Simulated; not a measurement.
# YbB6, LDA: a self-consistent calculation at fixed positions

Program: an electronic-structure code (development build), plane waves with its own PAW datasets. The cell matches entry 2311005 of the Crystallography Open Database, at 1.004 times its volume per atom.

## Input

Lengths are in Å, energies in eV and positions fractional. Keys for the starting density, mixing and convergence are left out.

```yaml
crystal:
  lattice:
    - [4.149921, 0.0, 0.0]
    - [0.0, 4.149921, 0.0]
    - [0.0, 0.0, 4.149921]
  atoms:
    - { symbol: Yb, position: [0.0, 0.0, 0.0] }
    - { symbol: B, position: [0.207, 0.5, 0.5] }
    - { symbol: B, position: [0.5, 0.207, 0.5] }
    - { symbol: B, position: [0.793, 0.5, 0.5] }
    - { symbol: B, position: [0.5, 0.793, 0.5] }
    - { symbol: B, position: [0.5, 0.5, 0.207] }
    - { symbol: B, position: [0.5, 0.5, 0.793] }
kpoints:
  mp_grid: { grid: [4, 4, 4], shift: [0.5, 0.5, 0.5] }
magnetization:
  spin_polarized: false
scf:
  occupations: { method: fermi_dirac }
  lower_state_search: "off"
hamiltonian:
  pseudopotentials: { kind: paw }
  xc: lda
basis:
  ecutwfc: 420
```

## Result

- Free energy: -14461.9376 eV per cell, -2065.9911 eV per atom (its zero depends on the PAW datasets)
- Energy extrapolated to zero smearing: -14461.9111 eV per cell
- Valence electrons: 42
- k-points at the start of the run: 4
- Spin: not polarised

Electrons near each atom are the smooth valence density's integral over a sphere (radii in Å: Yb 1.40, B 1.15). The spheres may overlap, only waves up to 11 Å⁻¹ are summed, and the values aren't ionic charges.

| Atom | Electrons |
|---|---|
| Yb 1 | 21.95 |
| B 2 | 3.62 |
| B 3 | 3.62 |
| B 4 | 3.62 |
| B 5 | 3.62 |
| B 6 | 3.62 |
| B 7 | 3.62 |

Long-wave Fourier components of the smooth valence density, as its integral over the cell times exp(-iG·r), in electrons:

| h k l | d, Å | Re | Im |
|---|---|---|---|
| 0 0 1 | 4.150 | 12.1 | 0.00 |
| 0 1 0 | 4.150 | 12.1 | 0.00 |
| 1 0 0 | 4.150 | 12.1 | 0.00 |
| 0 1 1 | 2.934 | 17.5 | 0.00 |
| 0 1 -1 | 2.934 | 17.5 | 0.00 |
| 1 0 1 | 2.934 | 17.5 | 0.00 |
| 1 0 -1 | 2.934 | 17.5 | 0.00 |
| 1 1 0 | 2.934 | 17.5 | 0.00 |
| 1 -1 0 | 2.934 | 17.5 | 0.00 |
| 1 1 1 | 2.396 | 15.7 | 0.00 |
| 1 1 -1 | 2.396 | 15.7 | 0.00 |
| 1 -1 1 | 2.396 | 15.7 | 0.00 |
| 1 -1 -1 | 2.396 | 15.7 | 0.00 |
| 0 0 2 | 2.075 | 13.8 | 0.00 |

This state isn't known to be the ground state.
